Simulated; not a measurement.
# LaRh2Si2, HSE06: a self-consistent calculation at fixed positions

Program: an electronic-structure code (development build), plane waves with its own PAW datasets. The cell is a known structure type with other elements put in, at an estimated volume. It was generated, and needn't be a real material.

## Input

Lengths are in Å, energies in eV and positions fractional. Keys for the starting density, mixing and convergence are left out.

```yaml
crystal:
  lattice:
    - [0.0, 4.12784042, 0.0]
    - [4.12784042, 0.0, 0.0]
    - [2.06392021, 2.06392021, -5.05657909]
  atoms:
    - { symbol: La, position: [0.0, 0.0, 0.0] }
    - { symbol: Rh, position: [0.75, 0.25, 0.5], spin: 1.0 }
    - { symbol: Rh, position: [0.25, 0.75, 0.5], spin: 1.0 }
    - { symbol: Si, position: [0.375, 0.375, 0.25] }
    - { symbol: Si, position: [0.625, 0.625, 0.75] }
kpoints:
  mp_grid: { grid: [3, 3, 2], shift: [0, 0, 0] }
magnetization:
  spin_polarized: true
scf:
  occupations: { method: cold, width: 0.2739 }
hamiltonian:
  pseudopotentials: { kind: paw }
  xc: hse06
basis:
  ecutwfc: 420
```

## Result

The hybrid ran on the mesh above. Its free energy and density were then corrected to a 5×5×4 mesh, by adding the change that a PBE run showed between the two meshes.

- Free energy: -20342.7670 eV per cell, -4068.5534 eV per atom (its zero depends on the PAW datasets)
- Valence electrons: 53
- k-points at the start of the run: 8
- Spin: collinear, with every site's spin moment under 0.01 μB

Electrons near each atom are the smooth valence density's integral over a sphere (radii in Å: La 1.40, Rh 1.40, Si 1.40). The spheres may overlap, only waves up to 11 Å⁻¹ are summed, and the values aren't ionic charges.

| Atom | Electrons |
|---|---|
| La 1 | 8.22 |
| Rh 2 | 16.55 |
| Rh 3 | 16.55 |
| Si 4 | 3.77 |
| Si 5 | 3.77 |

Long-wave Fourier components of the smooth valence density, as its integral over the cell times exp(-iG·r), in electrons:

| h k l | d, Å | Re | Im |
|---|---|---|---|
| 0 0 1 | 5.057 | -21.3 | 0.00 |
| 0 1 0 | 3.822 | 3.08 | 0.00 |
| 0 1 1 | 3.822 | 3.08 | 0.00 |
| 1 0 0 | 3.822 | 3.08 | 0.00 |
| 1 0 1 | 3.822 | 3.08 | 0.00 |
| 1 1 1 | 2.919 | -15.3 | 0.00 |
| 1 -1 0 | 2.919 | -15.3 | 0.00 |
| 0 1 2 | 2.611 | 3.93 | 0.00 |
| 0 1 -1 | 2.611 | 3.93 | 0.00 |
| 1 0 2 | 2.611 | 3.93 | 0.00 |
| 1 0 -1 | 2.611 | 3.93 | 0.00 |
| 0 0 2 | 2.528 | 19.6 | 0.00 |
| 1 1 0 | 2.528 | 20.9 | 0.00 |
| 1 1 2 | 2.528 | 20.9 | 0.00 |

This state isn't known to be the ground state.
